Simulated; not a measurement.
# EuAu4Sb2, r2SCAN: a self-consistent calculation at fixed positions

Program: an electronic-structure code (development build), plane waves with its own PAW datasets. The cell is a known structure type with other elements put in, at an estimated volume. It was generated, and needn't be a real material.

## Input

Lengths are in Å, energies in eV and positions fractional. Keys for the starting density, mixing and convergence are left out.

```yaml
crystal:
  lattice:
    - [2.328792, 4.033578, 0.0]
    - [-2.328792, 4.033578, 0.0]
    - [0.0, -2.689052, 8.114137]
  atoms:
    - { symbol: Eu, position: [0.0, 0.0, 0.0] }
    - { symbol: Au, position: [0.14196, 0.14196, 0.42588] }
    - { symbol: Au, position: [0.85804, 0.85804, 0.57412] }
    - { symbol: Au, position: [0.43411, 0.43411, 0.30233] }
    - { symbol: Au, position: [0.56589, 0.56589, 0.69767] }
    - { symbol: Sb, position: [0.25634, 0.25634, 0.76902] }
    - { symbol: Sb, position: [0.74366, 0.74366, 0.23098] }
kpoints:
  mp_grid: { grid: [5, 5, 3], shift: [0.5, 0.5, 0.0] }
magnetization:
  spin_polarized: false
scf:
  occupations: { method: fermi_dirac }
hamiltonian:
  pseudopotentials: { kind: paw }
  xc: r2scan
basis:
  ecutwfc: 500
```

## Result

- Free energy: -74427.3052 eV per cell, -10632.4722 eV per atom (its zero depends on the PAW datasets)
- Energy extrapolated to zero smearing: -74427.2220 eV per cell
- Valence electrons: 123
- k-points at the start of the run: 38 (the crystal's symmetry wasn't imposed)
- Spin: not polarised

Electrons near each atom are the smooth valence density's integral over a sphere (radii in Å: Eu 1.40, Au 1.40, Sb 1.40). The spheres may overlap, only waves up to 11 Å⁻¹ are summed, and the values aren't ionic charges.

| Atom | Electrons |
|---|---|
| Eu 1 | 14.71 |
| Au 2 | 17.88 |
| Au 3 | 17.88 |
| Au 4 | 17.93 |
| Au 5 | 17.93 |
| Sb 6 | 13.22 |
| Sb 7 | 13.22 |

Long-wave Fourier components of the smooth valence density, as its integral over the cell times exp(-iG·r), in electrons:

| h k l | d, Å | Re | Im |
|---|---|---|---|
| 0 0 1 | 8.114 | -24.3 | 0.00 |
| 0 0 2 | 4.057 | -14.9 | 0.00 |
| 0 1 0 | 3.979 | 2.69 | 0.00 |
| 1 0 0 | 3.979 | 2.69 | 0.00 |
| 1 1 -1 | 3.979 | 2.70 | 0.00 |
| 0 1 -1 | 3.829 | 3.48 | 0.00 |
| 1 0 -1 | 3.829 | 3.48 | 0.00 |
| 1 1 0 | 3.829 | 3.49 | 0.00 |
| 0 1 1 | 3.362 | 3.97 | 0.00 |
| 1 0 1 | 3.362 | 3.97 | 0.00 |
| 1 1 -2 | 3.362 | 3.96 | 0.00 |
| 0 1 -2 | 3.106 | 11.8 | 0.00 |
| 1 0 -2 | 3.106 | 11.8 | 0.00 |
| 1 1 1 | 3.106 | 11.8 | 0.00 |

This state isn't known to be the ground state.
